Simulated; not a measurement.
# BiAs, PBE: a self-consistent calculation at fixed positions

Program: an electronic-structure code (development build), plane waves with its own PAW datasets. The cell is a known structure type with other elements put in, then strained and with its atoms displaced. It was generated, and needn't be a real material.

## Input

Lengths are in Å, energies in eV and positions fractional. Keys for the starting density, mixing and convergence are left out.

```yaml
crystal:
  lattice:
    - [3.814978, -0.004386, 0.002229]
    - [-0.004386, 3.825488, 0.023807]
    - [0.002229, 0.023807, 3.807283]
  atoms:
    - { symbol: Bi, position: [0.994868, 0.007757, 0.98473] }
    - { symbol: As, position: [0.476511, 0.48104, 0.505869] }
kpoints:
  mp_grid: { grid: [5, 5, 5], shift: [0.0, 0.0, 0.0] }
magnetization:
  spin_polarized: false
scf:
  occupations: { method: fermi_dirac }
  lower_state_search: "off"
hamiltonian:
  pseudopotentials: { kind: paw }
  xc: pbe
basis:
  ecutwfc: 420
```

## Result

- Free energy: -17252.0616 eV per cell, -8626.0308 eV per atom (its zero depends on the PAW datasets)
- Energy extrapolated to zero smearing: -17252.0301 eV per cell
- Valence electrons: 30
- k-points at the start of the run: 63
- Spin: not polarised

Electrons near each atom are the smooth valence density's integral over a sphere (radii in Å: Bi 1.40, As 1.40). The spheres may overlap, only waves up to 11 Å⁻¹ are summed, and the values aren't ionic charges.

| Atom | Electrons |
|---|---|
| Bi 1 | 12.63 |
| As 2 | 13.72 |

Long-wave Fourier components of the smooth valence density, as its integral over the cell times exp(-iG·r), in electrons:

| h k l | d, Å | Re | Im |
|---|---|---|---|
| 0 1 0 | 3.825 | -1.67 | -1.85 |
| 1 0 0 | 3.815 | -1.63 | -1.38 |
| 0 0 1 | 3.807 | -1.79 | 1.36 |
| 0 1 1 | 2.715 | 16.3 | 1.10 |
| 1 -1 0 | 2.704 | 16.2 | 0.82 |
| 1 1 0 | 2.698 | 15.9 | 2.33 |
| 1 0 1 | 2.696 | 16.1 | 1.91 |
| 1 0 -1 | 2.693 | 16.0 | 1.26 |
| 0 1 -1 | 2.682 | 15.9 | 0.45 |
| 1 -1 -1 | 2.213 | -2.55 | -0.58 |
| 1 1 1 | 2.211 | -2.39 | -1.35 |
| 1 -1 1 | 2.196 | -2.66 | 0.96 |
| 1 1 -1 | 2.191 | -2.27 | -2.86 |
| 0 2 0 | 1.913 | 10.6 | 1.21 |

This state isn't known to be the ground state.
